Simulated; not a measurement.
# CsCd4Sb3, a composed functional: a self-consistent calculation at fixed positions

Program: an electronic-structure code (development build), plane waves with its own PAW datasets. The cell is a known structure type with other elements put in, then strained and with its atoms displaced. It was generated, and needn't be a real material.

## Input

Lengths are in Å, energies in eV and positions fractional. Keys for the starting density, mixing and convergence are left out.

```yaml
crystal:
  lattice:
    - [4.493314, 0.068207, -0.06235]
    - [0.068207, 4.619499, -0.028805]
    - [-0.149494, -0.069064, 10.825163]
  atoms:
    - { symbol: Cs, position: [0.019971, 0.016082, 0.491667] }
    - { symbol: Cd, position: [0.998926, 0.515864, 0.160936] }
    - { symbol: Cd, position: [0.51917, 0.975175, 0.154096] }
    - { symbol: Cd, position: [0.007235, 0.496571, 0.837571] }
    - { symbol: Cd, position: [0.499687, 0.998897, 0.832398] }
    - { symbol: Sb, position: [0.508778, 0.50612, 0.295655] }
    - { symbol: Sb, position: [0.512899, 0.491489, 0.708506] }
    - { symbol: Sb, position: [0.004963, 0.99744, 0.99009] }
kpoints:
  mp_grid: { grid: [4, 4, 2], shift: [0.0, 0.0, 0.0] }
magnetization:
  spin_polarized: false
scf:
  occupations: { method: fermi_dirac }
  lower_state_search: "off"
hamiltonian:
  pseudopotentials: { kind: paw }
  xc: { exchange: r2scan, correlation: pbesol }
basis:
  ecutwfc: 500
```

## Result

- Free energy: -58330.1186 eV per cell, -7291.2648 eV per atom (its zero depends on the PAW datasets)
- Energy extrapolated to zero smearing: -58330.1053 eV per cell
- Valence electrons: 134
- k-points at the start of the run: 20
- Spin: not polarised

Electrons near each atom are the smooth valence density's integral over a sphere (radii in Å: Cs 1.40, Cd 1.40, Sb 1.40). The spheres may overlap, only waves up to 11 Å⁻¹ are summed, and the values aren't ionic charges.

| Atom | Electrons |
|---|---|
| Cs 1 | 6.70 |
| Cd 2 | 18.85 |
| Cd 3 | 18.83 |
| Cd 4 | 18.92 |
| Cd 5 | 18.90 |
| Sb 6 | 13.34 |
| Sb 7 | 13.40 |
| Sb 8 | 13.38 |

Long-wave Fourier components of the smooth valence density, as its integral over the cell times exp(-iG·r), in electrons:

| h k l | d, Å | Re | Im |
|---|---|---|---|
| 0 0 1 | 10.822 | 39.2 | 1.53 |
| 0 0 2 | 5.411 | -33.5 | 1.32 |
| 0 1 0 | 4.618 | -6.67 | 3.45 |
| 1 0 0 | 4.491 | -6.42 | 1.88 |
| 0 1 -1 | 4.266 | 7.99 | 1.77 |
| 0 1 1 | 4.229 | 17.1 | 3.94 |
| 1 0 -1 | 4.189 | 10.4 | 0.98 |
| 1 0 1 | 4.108 | 14.3 | 0.22 |
| 0 0 3 | 3.607 | -38.3 | -3.50 |
| 0 1 -2 | 3.533 | 28.4 | -1.82 |
| 1 0 -2 | 3.503 | 28.1 | -4.39 |
| 0 1 2 | 3.492 | 34.4 | -1.11 |
| 1 0 2 | 3.410 | 32.4 | -0.26 |
| 1 1 0 | 3.268 | -24.6 | -1.06 |

This state isn't known to be the ground state.
